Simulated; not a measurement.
# As8Pa4, r2SCAN: a self-consistent calculation at fixed positions

Program: an electronic-structure code (development build), plane waves with its own PAW datasets. The cell is a known structure type with other elements put in, at an estimated volume, with no exact symmetry. It was generated, and needn't be a real material.

## Input

Lengths are in Å, energies in eV and positions fractional. Keys for the starting density, mixing and convergence are left out.

```yaml
crystal:
  lattice:
    - [8.09667259, 0.16791998, -0.22695871]
    - [0.08395999, 4.05930489, -0.0842827]
    - [-0.23242158, -0.17262246, 8.08881965]
  atoms:
    - { symbol: As, position: [0.999894, 0.467079, 0.326309] }
    - { symbol: As, position: [0.475864, 0.529778, 0.354888] }
    - { symbol: As, position: [0.250959, 0.062676, 0.658224] }
    - { symbol: As, position: [0.738504, 0.017749, 0.690562] }
    - { symbol: As, position: [0.008787, 0.023272, 0.002329] }
    - { symbol: As, position: [0.499986, 0.009077, 0.005091] }
    - { symbol: As, position: [0.244245, 0.526419, 0.011475] }
    - { symbol: As, position: [0.756635, 0.505502, 0.995662] }
    - { symbol: Pa, position: [0.022602, 0.518312, 0.743175] }
    - { symbol: Pa, position: [0.492297, 0.460635, 0.724207] }
    - { symbol: Pa, position: [0.245857, 0.011169, 0.271872] }
    - { symbol: Pa, position: [0.791659, 0.00647, 0.273469] }
kpoints:
  mp_grid: { grid: [3, 5, 3], shift: [0.5, 0.5, 0.0] }
magnetization:
  spin_polarized: false
scf:
  occupations: { method: fermi_dirac }
  lower_state_search: "off"
hamiltonian:
  pseudopotentials: { kind: paw }
  xc: r2scan
basis:
  ecutwfc: 500
```

## Result

- Free energy: -93556.2209 eV per cell, -7796.3517 eV per atom (its zero depends on the PAW datasets)
- Energy extrapolated to zero smearing: -93556.0946 eV per cell
- Valence electrons: 172
- k-points at the start of the run: 23
- Spin: not polarised

Electrons near each atom are the smooth valence density's integral over a sphere (radii in Å: As 1.40, Pa 1.40). The spheres may overlap, only waves up to 11 Å⁻¹ are summed, and the values aren't ionic charges.

| Atom | Electrons |
|---|---|
| As 1 | 14.55 |
| As 2 | 14.24 |
| As 3 | 14.47 |
| As 4 | 14.26 |
| As 5 | 14.32 |
| As 6 | 14.06 |
| As 7 | 14.28 |
| As 8 | 14.13 |
| Pa 9 | 9.74 |
| Pa 10 | 9.77 |
| Pa 11 | 9.79 |
| Pa 12 | 9.72 |

Long-wave Fourier components of the smooth valence density, as its integral over the cell times exp(-iG·r), in electrons:

| h k l | d, Å | Re | Im |
|---|---|---|---|
| 1 0 0 | 8.082 | 3.14 | -5.43 |
| 0 0 1 | 8.074 | 22.9 | 0.07 |
| 1 0 -1 | 5.877 | 6.80 | 7.91 |
| 1 0 1 | 5.560 | 1.41 | -1.76 |
| 0 1 0 | 4.054 | -0.27 | -7.96 |
| 2 0 0 | 4.041 | 0.26 | 2.72 |
| 0 0 2 | 4.037 | -3.81 | 1.26 |
| 2 0 -1 | 3.697 | -9.33 | 11.6 |
| 1 0 -2 | 3.694 | -0.82 | -3.79 |
| 0 1 -1 | 3.683 | -3.06 | -10.2 |
| 1 1 0 | 3.683 | -1.79 | -0.35 |
| 1 -1 0 | 3.568 | 1.33 | 5.62 |
| 0 1 1 | 3.566 | 6.29 | 16.5 |
| 2 0 1 | 3.536 | 6.68 | -18.4 |

This state isn't known to be the ground state.
